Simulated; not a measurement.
# MgZnAg2, r2SCAN: a self-consistent calculation at fixed positions

Program: an electronic-structure code (development build), plane waves with its own PAW datasets. The cell is strained, with displaced atoms. It was generated, and needn't be a real material.

## Input

Lengths are in Å, energies in eV and positions fractional. Keys for the starting density, mixing and convergence are left out.

```yaml
crystal:
  lattice:
    - [0.014284, 3.222044, 3.24153]
    - [3.271819, -0.016288, 3.272103]
    - [3.27357, 3.254367, -0.018039]
  atoms:
    - { symbol: Mg, position: [0.952637, 0.981996, 0.064171] }
    - { symbol: Zn, position: [0.46945, 0.50361, 0.517941] }
    - { symbol: Ag, position: [0.284836, 0.214042, 0.227855] }
    - { symbol: Ag, position: [0.772728, 0.739352, 0.784584] }
kpoints:
  mp_grid: { grid: [5, 5, 5], shift: [0.5, 0.5, 0.0] }
magnetization:
  spin_polarized: false
scf:
  occupations: { method: methfessel_paxton, width: 0.1588 }
  lower_state_search: "off"
hamiltonian:
  pseudopotentials: { kind: paw }
  xc: r2scan
basis:
  ecutwfc: 500
```

## Result

- Free energy: -20460.1469 eV per cell, -5115.0367 eV per atom (its zero depends on the PAW datasets)
- Energy extrapolated to zero smearing: -20460.1469 eV per cell
- Valence electrons: 60
- k-points at the start of the run: 63
- Spin: not polarised

Electrons near each atom are the smooth valence density's integral over a sphere (radii in Å: Mg 1.40, Zn 1.40, Ag 1.40). The spheres may overlap, only waves up to 11 Å⁻¹ are summed, and the values aren't ionic charges.

| Atom | Electrons |
|---|---|
| Mg 1 | 9.06 |
| Zn 2 | 11.17 |
| Ag 3 | 18.16 |
| Ag 4 | 18.15 |

Long-wave Fourier components of the smooth valence density, as its integral over the cell times exp(-iG·r), in electrons:

| h k l | d, Å | Re | Im |
|---|---|---|---|
| 0 0 1 | 3.784 | 2.94 | -2.21 |
| 0 1 0 | 3.781 | 0.59 | 1.44 |
| 1 1 1 | 3.756 | -7.95 | 0.00 |
| 1 0 0 | 3.734 | -2.90 | 0.70 |
| 1 1 0 | 3.265 | -11.3 | 5.39 |
| 0 1 1 | 3.265 | -9.96 | -6.12 |
| 1 0 1 | 3.246 | -9.72 | 5.73 |
| 0 1 -1 | 2.320 | 32.1 | 7.39 |
| 1 2 1 | 2.314 | 32.3 | 2.37 |
| 1 1 2 | 2.308 | 31.0 | -4.85 |
| 1 0 -1 | 2.305 | 30.7 | 3.40 |
| 1 -1 0 | 2.296 | 31.6 | -3.66 |
| 2 1 1 | 2.285 | 31.4 | -1.27 |
| 1 2 0 | 1.977 | -3.29 | 1.73 |

This state isn't known to be the ground state.
